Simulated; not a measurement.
# I2Mn2O8H2, r2SCAN: a self-consistent calculation at fixed positions

Program: an electronic-structure code (development build), plane waves with its own PAW datasets. The cell is a known structure type with other elements put in, at an estimated volume. It was generated, and needn't be a real material.

## Input

Lengths are in Å, energies in eV and positions fractional. Keys for the starting density, mixing and convergence are left out.

```yaml
crystal:
  lattice:
    - [4.72537653, 0.0, 0.0]
    - [2.36268827, -5.67809058, 0.0]
    - [0.0021217, 0.0, -6.39669262]
  atoms:
    - { symbol: I, position: [0.77094, 0.38992, 0.6449] }
    - { symbol: I, position: [0.16086, 0.61008, 0.1449] }
    - { symbol: Mn, position: [0.4641, 0.0024, 0.8962] }
    - { symbol: Mn, position: [0.4665, 0.9976, 0.3962] }
    - { symbol: O, position: [0.7014, 0.1132, 0.6455] }
    - { symbol: O, position: [0.8146, 0.8868, 0.1455] }
    - { symbol: O, position: [0.0416, 0.3128, 0.4301] }
    - { symbol: O, position: [0.3544, 0.6872, 0.9301] }
    - { symbol: O, position: [0.5753, 0.3174, 0.4285] }
    - { symbol: O, position: [0.8927, 0.6826, 0.9285] }
    - { symbol: O, position: [0.2081, 0.1758, 0.1468] }
    - { symbol: O, position: [0.3839, 0.8242, 0.6468] }
    - { symbol: H, position: [0.035, 0.33, 0.14] }
    - { symbol: H, position: [0.365, 0.67, 0.64] }
kpoints:
  mp_grid: { grid: [4, 3, 3], shift: [0.5, 0.0, 0.5] }
magnetization:
  spin_polarized: false
scf:
  occupations: { method: gaussian, width: 0.0168 }
  lower_state_search: "off"
hamiltonian:
  pseudopotentials: { kind: paw }
  xc: r2scan
basis:
  ecutwfc: 500
```

## Result

- Free energy: -27416.2383 eV per cell, -1958.3027 eV per atom (its zero depends on the PAW datasets)
- Energy extrapolated to zero smearing: -27416.2372 eV per cell
- Valence electrons: 114
- k-points at the start of the run: 18
- Spin: not polarised

Electrons near each atom are the smooth valence density's integral over a sphere (radii in Å: I 1.40, Mn 1.40, O 0.95, H 0.66). The spheres may overlap, only waves up to 11 Å⁻¹ are summed, and the values aren't ionic charges.

| Atom | Electrons |
|---|---|
| I 1 | 16.11 |
| I 2 | 16.11 |
| Mn 3 | 14.25 |
| Mn 4 | 14.25 |
| O 5 | 5.74 |
| O 6 | 5.74 |
| O 7 | 5.78 |
| O 8 | 5.78 |
| O 9 | 5.79 |
| O 10 | 5.79 |
| O 11 | 5.83 |
| O 12 | 5.83 |
| H 13 | 1.03 |
| H 14 | 1.03 |

Long-wave Fourier components of the smooth valence density, as its integral over the cell times exp(-iG·r), in electrons:

| h k l | d, Å | Re | Im |
|---|---|---|---|
| 0 1 0 | 5.678 | 8.47 | 0.00 |
| 1 1 0 | 4.363 | -15.9 | -2.76 |
| 1 0 0 | 4.363 | -15.9 | -2.76 |
| 0 1 1 | 4.246 | 1.45 | 24.5 |
| 0 1 -1 | 4.246 | -1.45 | 24.5 |
| 1 0 1 | 3.605 | -7.78 | -25.8 |
| 1 1 1 | 3.605 | 7.78 | 25.8 |
| 1 1 -1 | 3.604 | -25.6 | 4.60 |
| 1 0 -1 | 3.604 | 25.6 | -4.60 |
| 0 0 2 | 3.198 | 6.95 | -3.96 |
| 1 2 0 | 2.954 | -37.9 | -2.39 |
| 1 -1 0 | 2.954 | -37.9 | -2.39 |
| 0 2 0 | 2.839 | 7.55 | 0.00 |
| 0 1 2 | 2.787 | 1.90 | 18.1 |

This state isn't known to be the ground state.
